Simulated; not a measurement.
# InNSc3, LDA: a self-consistent calculation at fixed positions

Program: an electronic-structure code (development build), plane waves with its own PAW datasets. The cell is a slab in vacuum. It was generated, and needn't be a real material.

## Input

Lengths are in Å, energies in eV and positions fractional. Keys for the starting density, mixing and convergence are left out.

```yaml
crystal:
  lattice:
    - [4.537251, 0.0, 0.0]
    - [0.008411, 6.383698, 0.0]
    - [0.0, 0.0, 16.29502577]
  atoms:
    - { symbol: In, position: [0.988743, 0.885575, 0.44643857] }
    - { symbol: "N", position: [0.511527, 0.370874, 0.4484001] }
    - { symbol: Sc, position: [0.522519, 0.114762, 0.55356143] }
    - { symbol: Sc, position: [0.993334, 0.371846, 0.45059802] }
    - { symbol: Sc, position: [0.506242, 0.634714, 0.54533227] }
kpoints:
  mp_grid: { grid: [4, 3, 1], shift: [0.0, 0.5, 0.0] }
magnetization:
  spin_polarized: false
scf:
  occupations: { method: fermi_dirac }
hamiltonian:
  pseudopotentials: { kind: paw }
  xc: lda
basis:
  ecutwfc: 420
```

## Result

- Free energy: -12096.2051 eV per cell, -2419.2410 eV per atom (its zero depends on the PAW datasets)
- Energy extrapolated to zero smearing: -12096.0948 eV per cell
- Valence electrons: 51
- k-points at the start of the run: 7
- Spin: not polarised

Electrons near each atom are the smooth valence density's integral over a sphere (radii in Å: In 1.40, N 1.02, Sc 1.40). The spheres may overlap, only waves up to 11 Å⁻¹ are summed, and the values aren't ionic charges.

| Atom | Electrons |
|---|---|
| In 1 | 11.44 |
| N 2 | 4.63 |
| Sc 3 | 9.40 |
| Sc 4 | 9.49 |
| Sc 5 | 9.42 |

Long-wave Fourier components of the smooth valence density, as its integral over the cell times exp(-iG·r), in electrons:

| h k l | d, Å | Re | Im |
|---|---|---|---|
| 0 0 1 | 16.295 | -47.3 | -2.56 |
| 0 0 2 | 8.148 | 37.6 | 4.63 |
| 0 1 0 | 6.384 | -0.36 | -1.84 |
| 0 1 1 | 5.944 | -0.04 | 2.39 |
| 0 1 -1 | 5.944 | 1.07 | 1.00 |
| 0 0 3 | 5.432 | -24.6 | -5.80 |
| 0 1 2 | 5.025 | 0.26 | -2.59 |
| 0 1 -2 | 5.025 | -2.05 | 0.02 |
| 1 0 0 | 4.537 | -2.39 | 2.88 |
| 1 0 1 | 4.371 | 2.33 | -11.5 |
| 1 0 -1 | 4.371 | 2.36 | 6.09 |
| 0 1 3 | 4.137 | -0.45 | 2.41 |
| 0 1 -3 | 4.137 | 3.08 | -1.06 |
| 0 0 4 | 4.074 | 11.2 | 5.85 |

This state isn't known to be the ground state.
